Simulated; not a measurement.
# RbClO4, a composed functional: a self-consistent calculation at fixed positions

Program: an electronic-structure code (development build), plane waves with its own PAW datasets. The cell is strained, with displaced atoms. It was generated, and needn't be a real material.

## Input

Lengths are in Å, energies in eV and positions fractional. Keys for the starting density, mixing and convergence are left out.

```yaml
crystal:
  lattice:
    - [-0.042236, 3.829207, 4.040692]
    - [3.931936, 0.025065, 3.973391]
    - [3.889565, 3.719536, 0.067436]
  atoms:
    - { symbol: Rb, position: [0.502133, 0.4799, 0.490109] }
    - { symbol: Cl, position: [0.008036, 0.007362, 0.985223] }
    - { symbol: O, position: [0.145975, 0.124821, 0.123617] }
    - { symbol: O, position: [0.620743, 0.134922, 0.111344] }
    - { symbol: O, position: [0.132496, 0.119653, 0.614938] }
    - { symbol: O, position: [0.14631, 0.618688, 0.134187] }
kpoints:
  mp_grid: { grid: [2, 2, 2], shift: [0, 0, 0] }
magnetization:
  spin_polarized: false
scf:
  occupations: { method: fermi_dirac, width: 0.0699 }
hamiltonian:
  pseudopotentials: { kind: paw }
  xc:
    exchange: pbe
    correlation: pbe
    exx: { coeff: 0.249, omega: 0.108 }
basis:
  ecutwfc: 420
```

## Result

The hybrid ran on the mesh above. Its free energy and density were then corrected to a 4×4×4 mesh, by adding the change that a PBE run showed between the two meshes.

- Free energy: -6607.4451 eV per cell, -1101.2409 eV per atom (its zero depends on the PAW datasets)
- Valence electrons: 40
- k-points at the start of the run: 8
- Spin: not polarised

Electrons near each atom are the smooth valence density's integral over a sphere (radii in Å: Rb 1.40, Cl 1.28, O 0.95). The spheres may overlap, only waves up to 11 Å⁻¹ are summed, and the values aren't ionic charges.

| Atom | Electrons |
|---|---|
| Rb 1 | 7.44 |
| Cl 2 | 7.15 |
| O 3 | 5.45 |
| O 4 | 5.45 |
| O 5 | 5.59 |
| O 6 | 5.49 |

Long-wave Fourier components of the smooth valence density, as its integral over the cell times exp(-iG·r), in electrons:

| h k l | d, Å | Re | Im |
|---|---|---|---|
| 1 0 0 | 4.573 | 4.67 | -8.83 |
| 1 1 1 | 4.505 | 5.77 | 6.58 |
| 0 1 0 | 4.467 | 5.73 | -8.62 |
| 0 0 1 | 4.400 | 5.85 | -7.46 |
| 1 1 0 | 3.971 | 9.70 | 0.25 |
| 0 1 1 | 3.931 | 9.42 | 1.20 |
| 1 0 1 | 3.760 | 7.18 | 0.46 |
| 1 2 1 | 2.795 | 6.14 | 2.26 |
| 1 0 -1 | 2.793 | 6.18 | -0.83 |
| 2 1 1 | 2.779 | 6.09 | 0.06 |
| 1 -1 0 | 2.747 | 6.04 | -1.02 |
| 1 1 2 | 2.688 | 5.63 | 0.76 |
| 0 1 -1 | 2.684 | 5.75 | -1.02 |
| 2 1 0 | 2.409 | -6.40 | -5.64 |

This state isn't known to be the ground state.
